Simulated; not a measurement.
# VO2Li, HSE06: a self-consistent calculation at fixed positions

Program: an electronic-structure code (development build), plane waves with its own PAW datasets. The cell matches entry 1529719 of the Crystallography Open Database, at 1.026 times its volume per atom.

## Input

Lengths are in Å, energies in eV and positions fractional. Keys for the starting density, mixing and convergence are left out.

```yaml
crystal:
  lattice:
    - [1.43077645, 0.82606123, 4.96656377]
    - [-1.43077645, 0.82606123, 4.96656377]
    - [0.0, -1.65212245, 4.96656377]
  atoms:
    - { symbol: V, position: [0.5, 0.5, 0.5], spin: 2.0 }
    - { symbol: O, position: [0.2418, 0.2418, 0.2418] }
    - { symbol: O, position: [0.7582, 0.7582, 0.7582] }
    - { symbol: Li, position: [0.0, 0.0, 0.0] }
kpoints:
  mp_grid: { grid: [7, 7, 7], shift: [0, 0, 0] }
magnetization:
  spin_polarized: true
scf:
  occupations: { method: fermi_dirac }
hamiltonian:
  pseudopotentials: { kind: paw }
  xc: hse06
basis:
  ecutwfc: 420
```

## Result

- Free energy: -4255.2082 eV per cell, -1063.8020 eV per atom (its zero depends on the PAW datasets)
- Energy extrapolated to zero smearing: -4255.2082 eV per cell
- Valence electrons: 28
- k-points at the start of the run: 44
- Spin: collinear
- Total spin moment of the cell: about 2.0 μB

Electrons near each atom are the smooth valence density's integral over a sphere (radii in Å: V 1.40, O 0.95, Li 1.40). The spheres may overlap, only waves up to 11 Å⁻¹ are summed, and the values aren't ionic charges. The spin moments are the program's own, from other spheres that don't overlap.

| Atom | Electrons | Spin moment, μB |
|---|---|---|
| V 1 | 13.09 | 1.52 |
| O 2 | 5.83 | 0.03 |
| O 3 | 5.83 | 0.03 |
| Li 4 | 3.26 | 0.00 |

Long-wave Fourier components of the smooth valence density, as its integral over the cell times exp(-iG·r), in electrons:

| h k l | d, Å | Re | Im |
|---|---|---|---|
| 1 1 1 | 4.967 | -9.98 | 0.00 |
| 2 2 2 | 2.483 | 1.41 | 0.00 |
| 0 1 0 | 2.445 | -4.91 | 0.00 |
| 1 0 0 | 2.445 | -4.91 | 0.00 |
| 0 0 1 | 2.445 | -4.91 | 0.00 |
| 0 1 1 | 2.352 | 1.01 | 0.00 |
| 1 0 1 | 2.352 | 1.01 | 0.00 |
| 1 1 0 | 2.352 | 1.01 | 0.00 |
| 1 2 1 | 2.063 | 13.7 | 0.00 |
| 2 1 1 | 2.063 | 13.7 | 0.00 |
| 1 1 2 | 2.063 | 13.7 | 0.00 |
| 1 2 2 | 1.905 | -2.56 | 0.00 |
| 2 2 1 | 1.905 | -2.56 | 0.00 |
| 2 1 2 | 1.905 | -2.56 | 0.00 |

This state isn't known to be the ground state. A hybrid can settle in a wrong state on a partly filled d or f shell, so these values are doubtful.
